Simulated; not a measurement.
# V2O2, PBE: a self-consistent calculation at fixed positions

Program: an electronic-structure code (development build), plane waves with its own PAW datasets. The cell is a known structure type with other elements put in, at an estimated volume. It was generated, and needn't be a real material.

## Input

Lengths are in Å, energies in eV and positions fractional. Keys for the starting density, mixing and convergence are left out.

```yaml
crystal:
  lattice:
    - [4.44888895, 2.22444447, 2.22444447]
    - [2.22444447, 4.44888895, 2.22444447]
    - [2.22444447, 2.22444447, 4.44888895]
  atoms:
    - { symbol: V, position: [0.0, 0.0, 0.0], spin: 3.0 }
    - { symbol: V, position: [0.5, 0.5, 0.5], spin: 3.0 }
    - { symbol: O, position: [0.25, 0.25, 0.25] }
    - { symbol: O, position: [0.75, 0.75, 0.75] }
kpoints:
  mp_grid: { grid: [7, 7, 7], shift: [0.5, 0.5, 0.5] }
magnetization:
  spin_polarized: true
scf:
  occupations: { method: fermi_dirac }
hamiltonian:
  pseudopotentials: { kind: paw }
  xc: pbe
basis:
  ecutwfc: 420
```

## Result

- Free energy: -6960.7429 eV per cell, -1740.1857 eV per atom (its zero depends on the PAW datasets)
- Energy extrapolated to zero smearing: -6960.7292 eV per cell
- Valence electrons: 38
- k-points at the start of the run: 172 (the crystal's symmetry wasn't imposed)
- Spin: collinear
- Total spin moment of the cell: about 0.0 μB

Electrons near each atom are the smooth valence density's integral over a sphere (radii in Å: V 1.40, O 0.95). The spheres may overlap, only waves up to 11 Å⁻¹ are summed, and the values aren't ionic charges. The spin moments are the program's own, from other spheres that don't overlap.

| Atom | Electrons | Spin moment, μB |
|---|---|---|
| V 1 | 12.13 | -2.12 |
| V 2 | 12.13 | 2.12 |
| O 3 | 5.68 | 0.00 |
| O 4 | 5.68 | 0.00 |

Long-wave Fourier components of the smooth valence density, as its integral over the cell times exp(-iG·r), in electrons:

| h k l | d, Å | Re | Im |
|---|---|---|---|
| 0 1 1 | 2.569 | 6.95 | 0.00 |
| 1 0 1 | 2.569 | 6.95 | 0.00 |
| 1 1 0 | 2.569 | 6.95 | 0.00 |
| 2 2 2 | 2.569 | 6.98 | 0.00 |
| 1 1 2 | 2.224 | 19.9 | 0.00 |
| 1 2 1 | 2.224 | 19.9 | 0.00 |
| 2 1 1 | 2.224 | 19.9 | 0.00 |
| 0 1 -1 | 1.573 | 12.3 | 0.00 |
| 1 0 -1 | 1.573 | 12.3 | 0.00 |
| 1 -1 0 | 1.573 | 12.3 | 0.00 |
| 2 3 3 | 1.573 | 12.3 | 0.00 |
| 3 2 3 | 1.573 | 12.3 | 0.00 |
| 3 3 2 | 1.573 | 12.3 | 0.00 |
| 0 0 2 | 1.341 | 3.31 | 0.00 |

This state isn't known to be the ground state.
